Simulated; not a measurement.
# MgSb2H2, a composed functional: a self-consistent calculation at fixed positions

Program: an electronic-structure code (development build), plane waves with its own PAW datasets. The cell is a known structure type with other elements put in, then strained and with its atoms displaced. It was generated, and needn't be a real material.

## Input

Lengths are in Å, energies in eV and positions fractional. Keys for the starting density, mixing and convergence are left out.

```yaml
crystal:
  lattice:
    - [3.921009, 0.01335, -0.052281]
    - [-1.948943, 3.461465, -0.019083]
    - [-0.078795, -0.078703, 5.947517]
  atoms:
    - { symbol: Mg, position: [0.000848, 0.006108, 0.997315] }
    - { symbol: Sb, position: [0.329053, 0.660057, 0.778632] }
    - { symbol: Sb, position: [0.665771, 0.333008, 0.219191] }
    - { symbol: H, position: [0.356481, 0.648377, 0.579211] }
    - { symbol: H, position: [0.646988, 0.362913, 0.419535] }
kpoints:
  mp_grid: { grid: [3, 3, 2], shift: [0, 0, 0] }
magnetization:
  spin_polarized: false
scf:
  occupations: { method: gaussian, width: 0.0619 }
hamiltonian:
  pseudopotentials: { kind: paw }
  xc: { preset: r2scan0, exx: 0.065 }
basis:
  ecutwfc: 500
```

## Result

The hybrid ran on the mesh above. Its free energy and density were then corrected to a 5×5×3 mesh, by adding the change that an r2SCAN run showed between the two meshes.

- Free energy: -14945.9335 eV per cell, -2989.1867 eV per atom (its zero depends on the PAW datasets)
- Valence electrons: 42
- k-points at the start of the run: 10
- Spin: not polarised

Electrons near each atom are the smooth valence density's integral over a sphere (radii in Å: Mg 1.40, Sb 1.40, H 0.66). The spheres may overlap, only waves up to 11 Å⁻¹ are summed, and the values aren't ionic charges.

| Atom | Electrons |
|---|---|
| Mg 1 | 9.47 |
| Sb 2 | 13.83 |
| Sb 3 | 13.81 |
| H 4 | 1.15 |
| H 5 | 1.14 |

Long-wave Fourier components of the smooth valence density, as its integral over the cell times exp(-iG·r), in electrons:

| h k l | d, Å | Re | Im |
|---|---|---|---|
| 0 0 1 | 5.944 | 12.2 | 0.18 |
| 0 1 0 | 3.467 | -3.67 | -0.49 |
| 1 0 0 | 3.422 | -3.07 | -0.19 |
| 1 -1 0 | 3.403 | -2.52 | 0.30 |
| 0 1 -1 | 3.030 | 21.7 | -0.25 |
| 1 0 -1 | 3.013 | -9.56 | -0.32 |
| 0 0 2 | 2.972 | -8.55 | 0.02 |
| 1 -1 -1 | 2.966 | 21.4 | -0.03 |
| 0 1 1 | 2.962 | -9.20 | -0.64 |
| 1 -1 1 | 2.941 | -9.95 | 0.32 |
| 1 0 1 | 2.920 | 21.5 | 0.38 |
| 0 1 -2 | 2.286 | 15.9 | -0.30 |
| 1 0 -2 | 2.285 | 8.36 | -0.25 |
| 1 -1 -2 | 2.250 | 15.5 | -0.23 |

This state isn't known to be the ground state.
